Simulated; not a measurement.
# Si2Cu2Sm2, PBE: a self-consistent calculation at fixed positions

Program: an electronic-structure code (development build), plane waves with its own PAW datasets. The cell is a known structure type with other elements put in, at an estimated volume. It was generated, and needn't be a real material.

## Input

Lengths are in Å, energies in eV and positions fractional. Keys for the starting density, mixing and convergence are left out.

```yaml
crystal:
  lattice:
    - [4.26035873, 0.0, 0.0]
    - [-2.13017987, 3.68958012, 0.0]
    - [0.0, 0.0, 7.53120886]
  atoms:
    - { symbol: Si, position: [0.3333, 0.6667, 0.75] }
    - { symbol: Si, position: [0.6666, 0.3333, 0.25] }
    - { symbol: Cu, position: [0.3333, 0.6667, 0.25], spin: 1.0 }
    - { symbol: Cu, position: [0.6666, 0.3333, 0.75], spin: -1.0 }
    - { symbol: Sm, position: [0.0, 0.0, 0.0], spin: 5.0 }
    - { symbol: Sm, position: [0.0, 0.0, 0.5], spin: -5.0 }
kpoints:
  mp_grid: { grid: [5, 5, 3], shift: [0.0, 0.0, 0.5] }
magnetization:
  spin_polarized: true
scf:
  occupations: { method: fermi_dirac }
hamiltonian:
  pseudopotentials: { kind: paw }
  xc: pbe
basis:
  ecutwfc: 420
```

## Result

- Free energy: -31014.0691 eV per cell, -5169.0115 eV per atom (its zero depends on the PAW datasets)
- Energy extrapolated to zero smearing: -31013.8263 eV per cell
- Valence electrons: 78
- k-points at the start of the run: 38
- Spin: collinear
- Total spin moment of the cell: about 0.0 μB

Electrons near each atom are the smooth valence density's integral over a sphere (radii in Å: Si 1.40, Cu 1.40, Sm 1.40). The spheres may overlap, only waves up to 11 Å⁻¹ are summed, and the values aren't ionic charges. The spin moments are the program's own, from other spheres that don't overlap.

| Atom | Electrons | Spin moment, μB |
|---|---|---|
| Si 1 | 3.41 | 0.00 |
| Si 2 | 3.41 | 0.00 |
| Cu 3 | 18.63 | 0.00 |
| Cu 4 | 18.63 | 0.00 |
| Sm 5 | 13.73 | 5.47 |
| Sm 6 | 13.73 | -5.47 |

Long-wave Fourier components of the smooth valence density, as its integral over the cell times exp(-iG·r), in electrons:

| h k l | d, Å | Re | Im |
|---|---|---|---|
| 0 0 2 | 3.766 | -14.4 | 0.00 |
| 0 1 0 | 3.690 | 3.13 | 0.00 |
| 1 -1 0 | 3.690 | 3.12 | -0.01 |
| 1 0 0 | 3.690 | 3.12 | -0.01 |
| 0 1 1 | 3.313 | 23.8 | 0.00 |
| 0 1 -1 | 3.313 | -23.8 | 0.00 |
| 1 -1 1 | 3.313 | 23.8 | 0.01 |
| 1 -1 -1 | 3.313 | -23.8 | -0.01 |
| 1 0 1 | 3.313 | -23.8 | -0.01 |
| 1 0 -1 | 3.313 | 23.8 | 0.01 |
| 0 1 2 | 2.635 | 29.5 | 0.00 |
| 0 1 -2 | 2.635 | 29.5 | 0.00 |
| 1 -1 2 | 2.635 | 29.5 | 0.00 |
| 1 -1 -2 | 2.635 | 29.5 | 0.00 |

This state isn't known to be the ground state. An open f shell has many self-consistent states, and a run often ends in a higher one.
